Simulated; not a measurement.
# KFO2NaTl, a composed functional: a self-consistent calculation at fixed positions

Program: an electronic-structure code (development build), plane waves with its own PAW datasets. The cell is a stack of two films. It was generated, and needn't be a real material.

## Input

Lengths are in Å, energies in eV and positions fractional. Keys for the starting density, mixing and convergence are left out.

```yaml
crystal:
  lattice:
    - [3.572217, -0.001357, -0.003657]
    - [1.784931, 3.098728, -0.004012]
    - [-0.0089, -0.006136, 8.708425]
  atoms:
    - { symbol: K, position: [0.589952, 0.900924, 0.109914] }
    - { symbol: F, position: [0.226395, 0.590518, 0.297235] }
    - { symbol: O, position: [0.767894, 0.366322, 0.8943] }
    - { symbol: O, position: [0.415869, 0.063121, 0.593417] }
    - { symbol: Na, position: [0.127806, 0.692075, 0.749925] }
    - { symbol: Tl, position: [0.748584, 0.442682, 0.480126] }
kpoints:
  mp_grid: { grid: [6, 6, 2], shift: [0.0, 0.0, 0.0] }
magnetization:
  spin_polarized: false
scf:
  occupations: { method: cold, width: 0.045 }
  lower_state_search: "off"
hamiltonian:
  pseudopotentials: { kind: paw }
  xc: { exchange: slater, correlation: lyp }
basis:
  ecutwfc: 420
```

## Result

- Free energy: -15849.6181 eV per cell, -2641.6030 eV per atom (its zero depends on the PAW datasets)
- Energy extrapolated to zero smearing: -15849.6183 eV per cell
- Valence electrons: 50
- k-points at the start of the run: 40
- Spin: not polarised

Electrons near each atom are the smooth valence density's integral over a sphere (radii in Å: K 1.40, F 0.96, O 0.95, Na 1.40, Tl 1.40). The spheres may overlap, only waves up to 11 Å⁻¹ are summed, and the values aren't ionic charges.

| Atom | Electrons |
|---|---|
| K 1 | 7.89 |
| F 2 | 6.62 |
| O 3 | 5.35 |
| O 4 | 5.49 |
| Na 5 | 8.45 |
| Tl 6 | 11.27 |

Long-wave Fourier components of the smooth valence density, as its integral over the cell times exp(-iG·r), in electrons:

| h k l | d, Å | Re | Im |
|---|---|---|---|
| 0 0 1 | 8.708 | -7.56 | 2.24 |
| 0 0 2 | 4.354 | 0.74 | -0.22 |
| 0 1 0 | 3.099 | -8.32 | 4.64 |
| 1 0 0 | 3.096 | -2.36 | 1.75 |
| 1 1 0 | 3.094 | 1.04 | 0.28 |
| 0 1 -1 | 2.921 | 3.83 | 1.90 |
| 0 1 1 | 2.919 | 6.03 | 3.18 |
| 1 0 -1 | 2.918 | -0.57 | -2.46 |
| 1 1 -1 | 2.918 | -1.05 | -0.53 |
| 1 0 1 | 2.916 | 0.81 | 6.93 |
| 1 1 1 | 2.913 | -0.79 | 5.34 |
| 0 0 3 | 2.903 | -5.35 | -1.75 |
| 0 1 -2 | 2.527 | -0.90 | 2.00 |
| 1 1 -2 | 2.525 | -4.82 | -27.0 |

This state isn't known to be the ground state.
